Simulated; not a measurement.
# BaNbO3, PBE: a self-consistent calculation at fixed positions

Program: an electronic-structure code (development build), plane waves with its own PAW datasets. The cell is strained, with displaced atoms. It was generated, and needn't be a real material.

## Input

Lengths are in Å, energies in eV and positions fractional. Keys for the starting density, mixing and convergence are left out.

```yaml
crystal:
  lattice:
    - [3.928425, -0.033451, -0.014922]
    - [-0.033451, 4.077532, 0.008251]
    - [-0.014922, 0.008251, 3.930448]
  atoms:
    - { symbol: Ba, position: [0.546722, 0.527342, 0.484641] }
    - { symbol: Nb, position: [0.006136, 0.015934, 0.970907] }
    - { symbol: O, position: [0.039929, 0.007965, 0.465444] }
    - { symbol: O, position: [0.52176, 0.055669, 0.029215] }
    - { symbol: O, position: [0.986077, 0.506904, 0.969599] }
kpoints:
  mp_grid: { grid: [5, 5, 5], shift: [0.5, 0.5, 0.0] }
magnetization:
  spin_polarized: false
scf:
  occupations: { method: fermi_dirac }
  lower_state_search: "off"
hamiltonian:
  pseudopotentials: { kind: paw }
  xc: pbe
basis:
  ecutwfc: 420
```

## Result

- Free energy: -12209.9442 eV per cell, -2441.9888 eV per atom (its zero depends on the PAW datasets)
- Energy extrapolated to zero smearing: -12209.9236 eV per cell
- Valence electrons: 41
- k-points at the start of the run: 63
- Spin: not polarised

Electrons near each atom are the smooth valence density's integral over a sphere (radii in Å: Ba 1.40, Nb 1.40, O 0.95). The spheres may overlap, only waves up to 11 Å⁻¹ are summed, and the values aren't ionic charges.

| Atom | Electrons |
|---|---|
| Ba 1 | 7.51 |
| Nb 2 | 12.27 |
| O 3 | 5.82 |
| O 4 | 5.81 |
| O 5 | 5.78 |

Long-wave Fourier components of the smooth valence density, as the integral over the cell of the density times exp(-iG·r), in electrons:

| h k l | d, Å | Re | Im |
|---|---|---|---|
| 0 1 0 | 4.077 | 8.28 | -1.77 |
| 0 0 1 | 3.930 | 8.33 | -0.02 |
| 1 0 0 | 3.928 | 8.61 | 1.05 |
| 1 -1 0 | 2.853 | 5.15 | -2.35 |
| 0 1 1 | 2.835 | 4.54 | -3.30 |
| 0 1 -1 | 2.824 | 4.84 | -1.13 |
| 1 1 0 | 2.805 | 4.86 | -1.65 |
| 1 0 -1 | 2.789 | 4.96 | -1.20 |
| 1 0 1 | 2.768 | 4.73 | 3.00 |
| 1 -1 -1 | 2.318 | -7.33 | 0.10 |
| 1 -1 1 | 2.300 | -7.81 | -0.10 |
| 1 1 -1 | 2.286 | -7.10 | 2.81 |
| 1 1 1 | 2.281 | -6.78 | 2.52 |
| 0 2 0 | 2.038 | 13.4 | -3.71 |

This state isn't known to be the ground state.
